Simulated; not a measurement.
# Ga4Na, PBE: a self-consistent calculation at fixed positions

Program: an electronic-structure code (development build), plane waves with its own PAW datasets. The cell is strained, with displaced atoms. It was generated, and needn't be a real material.

## Input

Lengths are in Å, energies in eV and positions fractional. Keys for the starting density, mixing and convergence are left out.

```yaml
crystal:
  lattice:
    - [0.010759, 4.372367, 0.065197]
    - [4.358638, 0.010759, -0.088617]
    - [2.30277, 2.104696, -5.705681]
  atoms:
    - { symbol: Ga, position: [0.699829, 0.237582, 0.498252] }
    - { symbol: Ga, position: [0.243531, 0.781077, 0.461379] }
    - { symbol: Na, position: [0.013785, 0.977664, 0.971951] }
    - { symbol: Ga, position: [0.339572, 0.406205, 0.280394] }
    - { symbol: Ga, position: [0.651321, 0.611914, 0.726761] }
kpoints:
  mp_grid: { grid: [5, 5, 3], shift: [0.5, 0.5, 0.0] }
magnetization:
  spin_polarized: false
scf:
  occupations: { method: fermi_dirac }
  lower_state_search: "off"
hamiltonian:
  pseudopotentials: { kind: paw }
  xc: pbe
basis:
  ecutwfc: 420
```

## Result

- Free energy: -16618.2351 eV per cell, -3323.6470 eV per atom (its zero depends on the PAW datasets)
- Energy extrapolated to zero smearing: -16618.2079 eV per cell
- Valence electrons: 61
- k-points at the start of the run: 38
- Spin: not polarised

Electrons near each atom are the smooth valence density's integral over a sphere (radii in Å: Ga 1.40, Na 1.40). The spheres may overlap, only waves up to 11 Å⁻¹ are summed, and the values aren't ionic charges.

| Atom | Electrons |
|---|---|
| Ga 1 | 12.16 |
| Ga 2 | 12.14 |
| Na 3 | 8.18 |
| Ga 4 | 12.20 |
| Ga 5 | 12.01 |

Long-wave Fourier components of the smooth valence density, as its integral over the cell times exp(-iG·r), in electrons:

| h k l | d, Å | Re | Im |
|---|---|---|---|
| 0 0 1 | 5.689 | -18.7 | -1.40 |
| 0 1 1 | 4.125 | -3.06 | 3.06 |
| 1 0 0 | 4.122 | -7.21 | -1.50 |
| 1 0 1 | 4.039 | -7.43 | 0.69 |
| 0 1 0 | 4.013 | -6.54 | 1.81 |
| 1 1 1 | 3.094 | 7.09 | -3.87 |
| 1 -1 0 | 3.076 | 5.88 | -4.35 |
| 0 1 2 | 2.920 | 21.0 | 1.04 |
| 1 0 -1 | 2.908 | 27.0 | -0.67 |
| 0 0 2 | 2.844 | 6.07 | 7.29 |
| 1 0 2 | 2.822 | 21.8 | 2.14 |
| 0 1 -1 | 2.804 | 14.9 | 0.11 |
| 1 -1 -1 | 2.765 | 14.7 | -1.52 |
| 1 1 2 | 2.727 | 17.0 | 9.12 |

This state isn't known to be the ground state.
